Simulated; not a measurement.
# VTi2O6, PBE: a self-consistent calculation at fixed positions

Program: an electronic-structure code (development build), plane waves with its own PAW datasets. The cell is a known structure type with other elements put in, then strained and with its atoms displaced. It was generated, and needn't be a real material.

## Input

Lengths are in Å, energies in eV and positions fractional. Keys for the starting density, mixing and convergence are left out.

```yaml
crystal:
  lattice:
    - [0.037594, 3.731914, -0.01146]
    - [4.775308, -1.81703, -0.074165]
    - [-1.400294, 1.868889, -6.010857]
  atoms:
    - { symbol: V, position: [0.004167, 0.002866, 0.993457] }
    - { symbol: Ti, position: [0.792192, 0.238024, 0.617416] }
    - { symbol: Ti, position: [0.160857, 0.73521, 0.397963] }
    - { symbol: O, position: [0.98785, 0.65672, 0.70137] }
    - { symbol: O, position: [0.042914, 0.354633, 0.31027] }
    - { symbol: O, position: [0.650418, 0.199191, 0.891051] }
    - { symbol: O, position: [0.35726, 0.805096, 0.113811] }
    - { symbol: O, position: [0.261383, 0.154449, 0.611192] }
    - { symbol: O, position: [0.728643, 0.859132, 0.436719] }
kpoints:
  mp_grid: { grid: [5, 4, 3], shift: [0.5, 0.0, 0.5] }
magnetization:
  spin_polarized: false
scf:
  occupations: { method: fermi_dirac }
  lower_state_search: "off"
hamiltonian:
  pseudopotentials: { kind: paw }
  xc: pbe
basis:
  ecutwfc: 420
```

## Result

- Free energy: -11322.4967 eV per cell, -1258.0552 eV per atom (its zero depends on the PAW datasets)
- Energy extrapolated to zero smearing: -11322.3882 eV per cell
- Valence electrons: 73
- k-points at the start of the run: 31
- Spin: not polarised

Electrons near each atom are the smooth valence density's integral over a sphere (radii in Å: V 1.40, Ti 1.40, O 0.95). The spheres may overlap, only waves up to 11 Å⁻¹ are summed, and the values aren't ionic charges.

| Atom | Electrons |
|---|---|
| V 1 | 11.54 |
| Ti 2 | 12.54 |
| Ti 3 | 12.34 |
| O 4 | 5.66 |
| O 5 | 5.70 |
| O 6 | 5.68 |
| O 7 | 5.59 |
| O 8 | 5.76 |
| O 9 | 5.79 |

Long-wave Fourier components of the smooth valence density, as its integral over the cell times exp(-iG·r), in electrons:

| h k l | d, Å | Re | Im |
|---|---|---|---|
| 0 0 1 | 6.028 | -9.23 | 2.68 |
| 0 1 0 | 4.683 | 13.7 | -0.27 |
| 0 1 -1 | 4.153 | -4.56 | -3.07 |
| 1 0 0 | 3.423 | 17.6 | -0.12 |
| 1 -1 1 | 3.385 | 17.7 | -0.20 |
| 0 1 1 | 3.366 | 20.4 | 0.91 |
| 1 0 1 | 3.289 | -13.2 | -0.93 |
| 1 -1 0 | 3.239 | -11.5 | -0.08 |
| 0 0 2 | 3.014 | 9.30 | -0.33 |
| 0 1 -2 | 2.824 | 21.1 | 3.69 |
| 1 0 -1 | 2.739 | 6.57 | -0.38 |
| 1 -1 2 | 2.729 | 7.44 | 1.20 |
| 1 0 2 | 2.544 | 0.12 | 4.33 |
| 1 -1 -1 | 2.512 | -1.37 | -0.68 |

This state isn't known to be the ground state.
